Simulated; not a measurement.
# Ni3H4, a composed functional: a self-consistent calculation at fixed positions

Program: an electronic-structure code (development build), plane waves with its own PAW datasets. The cell is a crystal's, with a point defect. It was generated, and needn't be a real material.

## Input

Lengths are in Å, energies in eV and positions fractional. Keys for the starting density, mixing and convergence are left out.

```yaml
crystal:
  lattice:
    - [4.554023, -0.089603, -0.145936]
    - [-0.089603, 4.497528, -0.029686]
    - [-0.076757, -0.015614, 2.480436]
  atoms:
    - { symbol: Ni, position: [0.232746, 0.78686, 0.432523], spin: 2.0 }
    - { symbol: Ni, position: [0.83838, 0.268722, 0.50997], spin: 2.0 }
    - { symbol: Ni, position: [0.77933, 0.764954, 0.54888], spin: 2.0 }
    - { symbol: H, position: [0.01029, 0.977938, 0.027503] }
    - { symbol: H, position: [0.976795, 0.488465, 0.047823] }
    - { symbol: H, position: [0.438303, 0.00737, 0.937238] }
    - { symbol: H, position: [0.511809, 0.521913, 0.99545] }
kpoints:
  mp_grid: { grid: [4, 4, 7], shift: [0.0, 0.5, 0.5] }
magnetization:
  spin_polarized: true
scf:
  occupations: { method: fermi_dirac }
hamiltonian:
  pseudopotentials: { kind: paw }
  xc: { exchange: r2scan, correlation: pbesol }
basis:
  ecutwfc: 500
```

## Result

- Free energy: -17610.4985 eV per cell, -2515.7855 eV per atom (its zero depends on the PAW datasets)
- Energy extrapolated to zero smearing: -17610.4447 eV per cell
- Valence electrons: 58
- k-points at the start of the run: 56
- Spin: collinear, with every site's spin moment under 0.01 μB

Electrons near each atom are the smooth valence density's integral over a sphere (radii in Å: Ni 1.38, H 0.66). The spheres may overlap, only waves up to 11 Å⁻¹ are summed, and the values aren't ionic charges.

| Atom | Electrons |
|---|---|
| Ni 1 | 18.03 |
| Ni 2 | 17.90 |
| Ni 3 | 18.20 |
| H 4 | 0.69 |
| H 5 | 0.70 |
| H 6 | 0.60 |
| H 7 | 0.55 |

Long-wave Fourier components of the smooth valence density, as its integral over the cell times exp(-iG·r), in electrons:

| h k l | d, Å | Re | Im |
|---|---|---|---|
| 1 0 0 | 4.545 | 13.0 | 13.0 |
| 0 1 0 | 4.495 | 3.24 | 15.4 |
| 1 -1 0 | 3.262 | -12.0 | -0.46 |
| 1 1 0 | 3.133 | 11.3 | -7.05 |
| 0 0 1 | 2.477 | -33.1 | -0.61 |
| 2 0 0 | 2.272 | -25.5 | 12.5 |
| 0 2 0 | 2.247 | -30.9 | 10.1 |
| 1 0 -1 | 2.235 | -0.50 | -10.3 |
| 0 1 -1 | 2.183 | -3.87 | -8.81 |
| 0 1 1 | 2.156 | -0.24 | -9.93 |
| 1 0 1 | 2.119 | -17.1 | -9.70 |
| 2 -1 0 | 2.062 | -11.0 | 14.3 |
| 1 -2 0 | 2.047 | -9.12 | -12.3 |
| 1 -1 -1 | 2.006 | 10.0 | -7.12 |

This state isn't known to be the ground state.
